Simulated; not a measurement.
# Sr2Pd4, PBE +U: a self-consistent calculation at fixed positions

Program: an electronic-structure code (development build), plane waves with its own PAW datasets. The cell is strained, with displaced atoms. It was generated, and needn't be a real material.

## Input

Lengths are in Å, energies in eV and positions fractional. Keys for the starting density, mixing and convergence are left out.

```yaml
crystal:
  lattice:
    - [-0.003744, 3.961372, 4.040999]
    - [3.989671, 0.019113, 4.018142]
    - [4.03436, 3.983204, -0.025576]
  atoms:
    - { symbol: Sr, position: [0.945009, 0.019488, 0.980533] }
    - { symbol: Sr, position: [0.291148, 0.265316, 0.256219] }
    - { symbol: Pd, position: [0.615718, 0.599078, 0.644393] }
    - { symbol: Pd, position: [0.099662, 0.656934, 0.665051] }
    - { symbol: Pd, position: [0.58749, 0.648102, 0.164053] }
    - { symbol: Pd, position: [0.614147, 0.149145, 0.651865] }
kpoints:
  mp_grid: { grid: [4, 4, 4], shift: [0.5, 0.0, 0.5] }
magnetization:
  spin_polarized: false
scf:
  occupations: { method: fermi_dirac }
  lower_state_search: "off"
hamiltonian:
  pseudopotentials: { kind: paw }
  xc: pbe
  hubbard:
    projectors: all-electron-ortho-atomic
    sites: [{ species: Pd, l: d, u_eff: 1.56 }]
basis:
  ecutwfc: 420
```

## Result

- Free energy: -34981.7563 eV per cell, -5830.2927 eV per atom (its zero depends on the PAW datasets)
- Energy extrapolated to zero smearing: -34981.7306 eV per cell
- Valence electrons: 92
- k-points at the start of the run: 32
- Spin: not polarised

Electrons near each atom are the smooth valence density's integral over a sphere (radii in Å: Sr 1.40, Pd 1.40). The spheres may overlap, only waves up to 11 Å⁻¹ are summed, and the values aren't ionic charges.

| Atom | Electrons |
|---|---|
| Sr 1 | 8.15 |
| Sr 2 | 8.09 |
| Pd 3 | 17.35 |
| Pd 4 | 17.28 |
| Pd 5 | 17.28 |
| Pd 6 | 17.35 |

Eigenvalues of the Hubbard occupation matrices (for one spin):

- Pd 3 4d: 0.96 0.97 0.97 0.97 0.98
- Pd 4 4d: 0.96 0.97 0.97 0.98 0.98
- Pd 5 4d: 0.96 0.97 0.97 0.98 0.98
- Pd 6 4d: 0.96 0.97 0.97 0.97 0.98

Long-wave Fourier components of the smooth valence density, as its integral over the cell times exp(-iG·r), in electrons:

| h k l | d, Å | Re | Im |
|---|---|---|---|
| 0 0 1 | 4.661 | -11.2 | 18.1 |
| 1 0 0 | 4.627 | -18.4 | 14.5 |
| 1 1 1 | 4.622 | -19.6 | -3.31 |
| 0 1 0 | 4.592 | -14.3 | 13.5 |
| 1 1 0 | 4.042 | 6.37 | 3.85 |
| 0 1 1 | 4.013 | 4.25 | 0.47 |
| 1 0 1 | 3.963 | -1.28 | 4.57 |
| 1 0 -1 | 2.865 | 10.2 | -5.04 |
| 1 1 2 | 2.834 | 5.92 | -5.57 |
| 1 2 1 | 2.831 | 7.34 | -8.14 |
| 0 1 -1 | 2.830 | 7.96 | 1.10 |
| 2 1 1 | 2.829 | 6.62 | -1.27 |
| 1 -1 0 | 2.805 | 8.00 | -2.15 |
| 1 1 -1 | 2.442 | 17.8 | -14.5 |

This state isn't known to be the ground state.
